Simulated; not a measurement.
# ErB2Ni3, PBE: a self-consistent calculation at fixed positions

Program: an electronic-structure code (development build), plane waves with its own PAW datasets. The cell is a known structure type with other elements put in, at an estimated volume. It was generated, and needn't be a real material.

## Input

Lengths are in Å, energies in eV and positions fractional. Keys for the starting density, mixing and convergence are left out.

```yaml
crystal:
  lattice:
    - [2.52018925, 4.36509276, 0.0]
    - [-2.52018925, 4.36509276, 0.0]
    - [0.0, 0.0, 3.04476705]
  atoms:
    - { symbol: Er, position: [0.0, 0.0, 0.0] }
    - { symbol: B, position: [0.3333, 0.3334, 0.0] }
    - { symbol: B, position: [0.6666, 0.6667, 0.0] }
    - { symbol: Ni, position: [0.5, 0.5, 0.5] }
    - { symbol: Ni, position: [0.5, 0.0, 0.5] }
    - { symbol: Ni, position: [0.0, 0.5, 0.5] }
kpoints:
  mp_grid: { grid: [4, 4, 6], shift: [0.0, 0.0, 0.0] }
magnetization:
  spin_polarized: false
scf:
  occupations: { method: fermi_dirac, width: 0.0201 }
  lower_state_search: "off"
hamiltonian:
  pseudopotentials: { kind: paw }
  xc: pbe
basis:
  ecutwfc: 420
```

## Result

- Free energy: -29919.1536 eV per cell, -4986.5256 eV per atom (its zero depends on the PAW datasets)
- Energy extrapolated to zero smearing: -29919.1303 eV per cell
- Valence electrons: 82
- k-points at the start of the run: 28
- Spin: not polarised

Electrons near each atom are the smooth valence density's integral over a sphere (radii in Å: Er 1.40, B 1.15, Ni 1.38). The spheres may overlap, only waves up to 11 Å⁻¹ are summed, and the values aren't ionic charges.

| Atom | Electrons |
|---|---|
| Er 1 | 20.09 |
| B 2 | 2.89 |
| B 3 | 2.89 |
| Ni 4 | 18.23 |
| Ni 5 | 18.22 |
| Ni 6 | 18.22 |

Long-wave Fourier components of the smooth valence density, as its integral over the cell times exp(-iG·r), in electrons:

| h k l | d, Å | Re | Im |
|---|---|---|---|
| 0 1 0 | 4.365 | -0.04 | 0.00 |
| 1 0 0 | 4.365 | -0.04 | 0.00 |
| 1 1 0 | 4.365 | -0.04 | 0.00 |
| 0 0 1 | 3.045 | -23.6 | 0.00 |
| 1 -1 0 | 2.520 | 2.29 | 0.00 |
| 1 2 0 | 2.520 | 2.29 | 0.00 |
| 2 1 0 | 2.520 | 2.29 | 0.00 |
| 0 1 1 | 2.497 | 24.1 | 0.00 |
| 0 1 -1 | 2.497 | 24.1 | 0.00 |
| 1 0 1 | 2.497 | 24.1 | 0.00 |
| 1 0 -1 | 2.497 | 24.1 | 0.00 |
| 1 1 1 | 2.497 | 24.1 | 0.00 |
| 1 1 -1 | 2.497 | 24.1 | 0.00 |
| 0 2 0 | 2.183 | 44.1 | 0.00 |

This state isn't known to be the ground state.
